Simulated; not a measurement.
# Cs2N2O6, a composed functional: a self-consistent calculation at fixed positions

Program: an electronic-structure code (development build), plane waves with its own PAW datasets. The cell is a slab in vacuum. It was generated, and needn't be a real material.

## Input

Lengths are in Å, energies in eV and positions fractional. Keys for the starting density, mixing and convergence are left out.

```yaml
crystal:
  lattice:
    - [4.934345, 0.0, 0.0]
    - [0.012679, -5.10392, 0.0]
    - [0.0, 0.0, 21.73320778]
  atoms:
    - { symbol: Cs, position: [0.586882, 0.497372, 0.39130691] }
    - { symbol: Cs, position: [0.407587, 0.994369, 0.5245703] }
    - { symbol: "N", position: [0.003611, 0.994976, 0.39333237] }
    - { symbol: "N", position: [0.998225, 0.504013, 0.52355651] }
    - { symbol: O, position: [0.879231, 0.001659, 0.43960008] }
    - { symbol: O, position: [0.88553, 0.007771, 0.60889345] }
    - { symbol: O, position: [0.125355, 0.50792, 0.57140509] }
    - { symbol: O, position: [0.118083, 0.501459, 0.47551961] }
    - { symbol: O, position: [0.239844, 0.002884, 0.39110655] }
    - { symbol: O, position: [0.762556, 0.500885, 0.5246949] }
kpoints:
  mp_grid: { grid: [4, 4, 1], shift: [0.0, 0.0, 0.0] }
magnetization:
  spin_polarized: false
scf:
  occupations: { method: fermi_dirac }
  lower_state_search: "off"
hamiltonian:
  pseudopotentials: { kind: paw }
  xc:
    exchange: { pbe: { weight: 1.0, kappa: 0.604, mu: 0.2548 } }
    correlation: pbesol
efield:
  axis: 3
  dipole_correction: true
basis:
  ecutwfc: 420
```

## Result

- Free energy: -15594.3209 eV per cell, -1559.4321 eV per atom (its zero depends on the PAW datasets)
- Energy extrapolated to zero smearing: -15594.1187 eV per cell
- Valence electrons: 64
- k-points at the start of the run: 10
- Spin: not polarised

Electrons near each atom are the smooth valence density's integral over a sphere (radii in Å: Cs 1.40, N 1.02, O 0.95). The spheres may overlap, only waves up to 11 Å⁻¹ are summed, and the values aren't ionic charges.

| Atom | Electrons |
|---|---|
| Cs 1 | 6.69 |
| Cs 2 | 6.70 |
| N 3 | 6.66 |
| N 4 | 7.49 |
| O 5 | 6.12 |
| O 6 | 5.15 |
| O 7 | 6.02 |
| O 8 | 6.14 |
| O 9 | 6.15 |
| O 10 | 6.20 |

Long-wave Fourier components of the smooth valence density, as its integral over the cell times exp(-iG·r), in electrons:

| h k l | d, Å | Re | Im |
|---|---|---|---|
| 0 0 1 | 21.733 | -56.2 | -6.00 |
| 0 0 2 | 10.867 | 36.5 | 8.12 |
| 0 0 3 | 7.244 | -13.7 | -5.04 |
| 0 0 4 | 5.433 | -3.15 | -1.37 |
| 0 1 0 | 5.104 | 0.21 | 0.28 |
| 0 1 1 | 4.969 | 1.59 | -3.45 |
| 0 1 -1 | 4.969 | 1.68 | 2.81 |
| 1 0 0 | 4.934 | 14.8 | -0.39 |
| 1 0 1 | 4.812 | -15.0 | 2.84 |
| 1 0 -1 | 4.812 | -11.6 | -1.84 |
| 0 1 2 | 4.620 | -6.14 | 6.45 |
| 0 1 -2 | 4.620 | -6.38 | -5.64 |
| 1 0 2 | 4.493 | 11.6 | -3.78 |
| 1 0 -2 | 4.493 | 6.96 | 2.45 |

This state isn't known to be the ground state.
